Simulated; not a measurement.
# SeRb2Cl6, PBE: a self-consistent calculation at fixed positions

Program: an electronic-structure code (development build), plane waves with its own PAW datasets. The cell matches entry 1010186 of the Crystallography Open Database, at 0.999 times its volume per atom.

## Input

Lengths are in Å, energies in eV and positions fractional. Keys for the starting density, mixing and convergence are left out.

```yaml
crystal:
  lattice:
    - [0.0, 4.987756, 4.987756]
    - [4.987756, 0.0, 4.987756]
    - [4.987756, 4.987756, 0.0]
  atoms:
    - { symbol: Se, position: [0.0, 0.0, 0.0] }
    - { symbol: Rb, position: [0.25, 0.25, 0.25] }
    - { symbol: Rb, position: [0.75, 0.75, 0.75] }
    - { symbol: Cl, position: [0.76, 0.24, 0.24] }
    - { symbol: Cl, position: [0.24, 0.76, 0.24] }
    - { symbol: Cl, position: [0.24, 0.76, 0.76] }
    - { symbol: Cl, position: [0.76, 0.24, 0.76] }
    - { symbol: Cl, position: [0.24, 0.24, 0.76] }
    - { symbol: Cl, position: [0.76, 0.76, 0.24] }
kpoints:
  mp_grid: { grid: [3, 3, 3], shift: [0.0, 0.0, 0.0] }
magnetization:
  spin_polarized: false
scf:
  occupations: { method: fermi_dirac }
  lower_state_search: "off"
hamiltonian:
  pseudopotentials: { kind: paw }
  xc: pbe
basis:
  ecutwfc: 420
```

## Result

- Free energy: -18490.8962 eV per cell, -2054.5440 eV per atom (its zero depends on the PAW datasets)
- Energy extrapolated to zero smearing: -18490.8962 eV per cell
- Valence electrons: 76
- k-points at the start of the run: 4
- Spin: not polarised

Electrons near each atom are the smooth valence density's integral over a sphere (radii in Å: Se 1.40, Rb 1.40, Cl 1.28). The spheres may overlap, only waves up to 11 Å⁻¹ are summed, and the values aren't ionic charges.

| Atom | Electrons |
|---|---|
| Se 1 | 14.90 |
| Rb 2 | 7.46 |
| Rb 3 | 7.46 |
| Cl 4 | 6.19 |
| Cl 5 | 6.19 |
| Cl 6 | 6.19 |
| Cl 7 | 6.19 |
| Cl 8 | 6.19 |
| Cl 9 | 6.19 |

Long-wave Fourier components of the smooth valence density, as its integral over the cell times exp(-iG·r), in electrons:

| h k l | d, Å | Re | Im |
|---|---|---|---|
| 0 1 0 | 5.759 | 16.1 | 0.00 |
| 1 0 0 | 5.759 | 16.1 | 0.00 |
| 1 1 1 | 5.759 | 16.1 | 0.00 |
| 0 0 1 | 5.759 | 16.1 | 0.00 |
| 0 1 1 | 4.988 | 11.4 | 0.00 |
| 1 0 1 | 4.988 | 11.4 | 0.00 |
| 1 1 0 | 4.988 | 11.4 | 0.00 |
| 0 1 -1 | 3.527 | 13.1 | 0.00 |
| 1 0 -1 | 3.527 | 13.1 | 0.00 |
| 1 1 2 | 3.527 | 13.1 | 0.00 |
| 1 -1 0 | 3.527 | 13.1 | 0.00 |
| 1 2 1 | 3.527 | 13.1 | 0.00 |
| 2 1 1 | 3.527 | 13.1 | 0.00 |
| 0 1 2 | 3.008 | 10.2 | 0.00 |

This state isn't known to be the ground state.
